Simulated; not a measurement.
# ZnWO6Sr2, PBE: a self-consistent calculation at fixed positions

Program: an electronic-structure code (development build), plane waves with its own PAW datasets. The cell is a slab in vacuum. It was generated, and needn't be a real material.

## Input

Lengths are in Å, energies in eV and positions fractional. Keys for the starting density, mixing and convergence are left out.

```yaml
crystal:
  lattice:
    - [5.578611, 0.0, 0.0]
    - [2.730772, 4.840724, 0.0]
    - [0.0, 0.0, 16.634704]
  atoms:
    - { symbol: Zn, position: [0.631225, 0.627437, 0.104276] }
    - { symbol: W, position: [0.28511, 0.244895, 0.248038], spin: 1.0 }
    - { symbol: O, position: [0.763274, 0.328401, 0.042866] }
    - { symbol: O, position: [0.297783, 0.791238, 0.045702] }
    - { symbol: O, position: [0.483596, 0.898387, 0.175437] }
    - { symbol: O, position: [0.940816, 0.455156, 0.164613] }
    - { symbol: O, position: [0.481417, 0.453674, 0.169705] }
    - { symbol: O, position: [0.778933, 0.750284, 0.037733] }
    - { symbol: Sr, position: [0.279284, 0.303977, 0.038016] }
    - { symbol: Sr, position: [0.971117, 0.938253, 0.17109] }
kpoints:
  mp_grid: { grid: [4, 4, 1], shift: [0.5, 0.0, 0.0] }
magnetization:
  spin_polarized: true
  magnetic_field: 119.38
scf:
  occupations: { method: fermi_dirac }
hamiltonian:
  pseudopotentials: { kind: paw }
  xc: pbe
basis:
  ecutwfc: 420
```

## Result

- Free energy: -24187.5391 eV per cell, -2418.7539 eV per atom (its zero depends on the PAW datasets)
- Energy extrapolated to zero smearing: -24187.4277 eV per cell
- Valence electrons: 82
- k-points at the start of the run: 8
- Spin: collinear
- Total spin moment of the cell: about 0.1 μB

Electrons near each atom are the smooth valence density's integral over a sphere (radii in Å: Zn 1.40, W 1.40, O 0.95, Sr 1.40). The spheres may overlap, only waves up to 11 Å⁻¹ are summed, and the values aren't ionic charges. The spin moments are the program's own, from other spheres that don't overlap.

| Atom | Electrons | Spin moment, μB |
|---|---|---|
| Zn 1 | 14.11 | -0.23 |
| W 2 | 12.02 | 1.04 |
| O 3 | 5.50 | -0.65 |
| O 4 | 5.48 | -0.60 |
| O 5 | 5.65 | -0.03 |
| O 6 | 5.62 | -0.04 |
| O 7 | 5.53 | -0.11 |
| O 8 | 5.55 | -0.55 |
| Sr 9 | 7.96 | 0.01 |
| Sr 10 | 8.01 | 0.01 |

Long-wave Fourier components of the smooth valence density, as its integral over the cell times exp(-iG·r), in electrons:

| h k l | d, Å | Re | Im |
|---|---|---|---|
| 0 0 1 | 16.635 | 49.5 | -51.9 |
| 0 0 2 | 8.317 | -0.79 | -46.2 |
| 0 0 3 | 5.545 | -11.2 | -13.9 |
| 1 0 0 | 4.859 | -9.51 | -1.99 |
| 0 1 0 | 4.841 | -9.83 | -1.02 |
| 1 1 0 | 4.808 | -10.3 | -10.7 |
| 1 0 1 | 4.664 | -10.2 | 11.8 |
| 1 0 -1 | 4.664 | -1.62 | -0.42 |
| 0 1 1 | 4.648 | -12.5 | 10.7 |
| 0 1 -1 | 4.648 | -5.37 | 1.92 |
| 1 1 1 | 4.619 | -7.13 | -1.33 |
| 1 1 -1 | 4.619 | 4.34 | -18.1 |
| 1 0 2 | 4.195 | 7.10 | 15.8 |
| 1 0 -2 | 4.195 | -8.01 | 3.60 |

This state isn't known to be the ground state.
